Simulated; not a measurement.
# Tb2Li2S4, r2SCAN +U: a self-consistent calculation at fixed positions

Program: an electronic-structure code (development build), plane waves with its own PAW datasets. The cell is a known structure type with other elements put in, at an estimated volume. It was generated, and needn't be a real material.

## Input

Lengths are in Å, energies in eV and positions fractional. Keys for the starting density, mixing and convergence are left out.

```yaml
crystal:
  lattice:
    - [1.9183215, 3.32263231, 0.0]
    - [5.7549645, -3.32263231, 0.0]
    - [0.0, -2.21508449, 6.52440266]
  atoms:
    - { symbol: Tb, position: [0.25, 0.25, 0.5] }
    - { symbol: Tb, position: [0.75, 0.75, 0.5] }
    - { symbol: Li, position: [0.0, 0.0, 0.0] }
    - { symbol: Li, position: [0.5, 0.5, 0.0] }
    - { symbol: S, position: [0.36219, 0.87927, 0.72438] }
    - { symbol: S, position: [0.86219, 0.37927, 0.72438] }
    - { symbol: S, position: [0.13781, 0.62073, 0.27562] }
    - { symbol: S, position: [0.63781, 0.12073, 0.27562] }
kpoints:
  mp_grid: { grid: [5, 3, 3], shift: [0.0, 0.5, 0.0] }
magnetization:
  spin_polarized: true
scf:
  occupations: { method: fermi_dirac, width: 0.0701 }
hamiltonian:
  pseudopotentials: { kind: paw }
  xc: r2scan
  hubbard:
    projectors: all-electron-ortho-atomic
    sites: [{ species: Tb, l: f, u_eff: 2.04 }]
basis:
  ecutwfc: 500
```

## Result

- Free energy: -23963.4509 eV per cell, -2995.4314 eV per atom (its zero depends on the PAW datasets)
- Energy extrapolated to zero smearing: -23963.4509 eV per cell
- Valence electrons: 68
- k-points at the start of the run: 23 (the crystal's symmetry wasn't imposed)
- Spin: collinear
- Total spin moment of the cell: about 0.0 μB

Electrons near each atom are the smooth valence density's integral over a sphere (radii in Å: Tb 1.40, Li 1.40, S 1.32). The spheres may overlap, only waves up to 11 Å⁻¹ are summed, and the values aren't ionic charges. The spin moments are the program's own, from other spheres that don't overlap.

| Atom | Electrons | Spin moment, μB |
|---|---|---|
| Tb 1 | 16.82 | -5.96 |
| Tb 2 | 16.82 | 5.96 |
| Li 3 | 2.36 | 0.00 |
| Li 4 | 2.36 | 0.00 |
| S 5 | 5.49 | -0.01 |
| S 6 | 5.49 | 0.01 |
| S 7 | 5.49 | -0.01 |
| S 8 | 5.49 | 0.01 |

Long-wave Fourier components of the smooth valence density, as its integral over the cell times exp(-iG·r), in electrons:

| h k l | d, Å | Re | Im |
|---|---|---|---|
| 0 0 1 | 6.524 | -31.4 | 0.00 |
| 1 -1 -1 | 3.276 | -20.0 | 0.00 |
| 0 2 0 | 3.276 | -20.0 | 0.00 |
| 1 1 0 | 3.276 | -20.0 | 0.00 |
| 0 0 2 | 3.262 | 16.5 | 0.00 |
| 1 -1 0 | 3.146 | 15.9 | 0.00 |
| 0 2 1 | 3.146 | 15.9 | 0.00 |
| 1 1 -1 | 3.146 | 15.9 | 0.00 |
| 0 2 -1 | 2.749 | 33.8 | 0.00 |
| 1 1 1 | 2.749 | 33.8 | 0.00 |
| 1 -1 -2 | 2.749 | 33.8 | 0.00 |
| 1 -1 1 | 2.533 | -14.5 | 0.00 |
| 0 2 2 | 2.533 | -14.5 | 0.00 |
| 1 1 -2 | 2.533 | -14.5 | 0.00 |

This state isn't known to be the ground state. An open f shell has many self-consistent states, and a run often ends in a higher one.
